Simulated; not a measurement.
# K5F5, PBE: a self-consistent calculation at fixed positions

Program: an electronic-structure code (development build), plane waves with its own PAW datasets. The cell is a slab in vacuum. It was generated, and needn't be a real material.

## Input

Lengths are in Å, energies in eV and positions fractional. Keys for the starting density, mixing and convergence are left out.

```yaml
crystal:
  lattice:
    - [3.756776, 0.0, 0.0]
    - [-1.97766, 3.191815, 0.0]
    - [0.0, 0.0, 33.10586251]
  atoms:
    - { symbol: K, position: [0.263268, 0.78279, 0.33008411] }
    - { symbol: K, position: [0.611456, 0.483124, 0.42880712] }
    - { symbol: K, position: [0.990162, 0.231484, 0.52621935] }
    - { symbol: K, position: [0.332755, 0.941347, 0.61956057] }
    - { symbol: K, position: [0.68476, 0.627832, 0.71632236] }
    - { symbol: F, position: [0.616973, 0.456835, 0.28367764] }
    - { symbol: F, position: [0.965355, 0.146683, 0.38175847] }
    - { symbol: F, position: [0.300689, 0.872547, 0.47995321] }
    - { symbol: F, position: [0.646164, 0.58383, 0.57303194] }
    - { symbol: F, position: [0.967632, 0.265051, 0.66913421] }
kpoints:
  mp_grid: { grid: [6, 6, 1], shift: [0.5, 0.5, 0.0] }
magnetization:
  spin_polarized: false
scf:
  occupations: { method: fermi_dirac }
hamiltonian:
  pseudopotentials: { kind: paw }
  xc: pbe
basis:
  ecutwfc: 420
efield:
  axis: 3
  dipole_correction: true
```

## Result

- Free energy: -11740.5409 eV per cell, -1174.0541 eV per atom (its zero depends on the PAW datasets)
- Energy extrapolated to zero smearing: -11740.4578 eV per cell
- Valence electrons: 80
- k-points at the start of the run: 18
- Spin: not polarised

Electrons near each atom are the smooth valence density's integral over a sphere (radii in Å: K 1.40, F 0.96). The spheres may overlap, only waves up to 11 Å⁻¹ are summed, and the values aren't ionic charges.

| Atom | Electrons |
|---|---|
| K 1 | 7.86 |
| K 2 | 7.87 |
| K 3 | 7.89 |
| K 4 | 7.88 |
| K 5 | 7.85 |
| F 6 | 6.51 |
| F 7 | 6.68 |
| F 8 | 6.69 |
| F 9 | 6.70 |
| F 10 | 6.69 |

Long-wave Fourier components of the smooth valence density, as its integral over the cell times exp(-iG·r), in electrons:

| h k l | d, Å | Re | Im |
|---|---|---|---|
| 0 0 1 | 33.106 | -52.8 | 1.31 |
| 0 0 2 | 16.553 | 3.27 | -0.86 |
| 0 0 3 | 11.035 | 16.8 | 0.12 |
| 0 0 4 | 8.277 | -2.54 | -0.52 |
| 0 0 5 | 6.621 | -10.3 | 0.93 |
| 0 0 6 | 5.518 | 2.74 | -0.53 |
| 0 0 7 | 4.729 | 7.71 | 0.33 |
| 0 0 8 | 4.138 | -3.51 | -0.71 |
| 0 0 9 | 3.678 | -6.21 | 0.38 |
| 0 0 10 | 3.311 | 5.60 | 1.19 |
| 1 -1 0 | 3.281 | 3.43 | -3.22 |
| 1 -1 1 | 3.265 | -4.61 | 2.48 |
| 1 -1 -1 | 3.265 | 4.02 | -1.81 |
| 1 -1 2 | 3.219 | -1.36 | 2.53 |

This state isn't known to be the ground state.
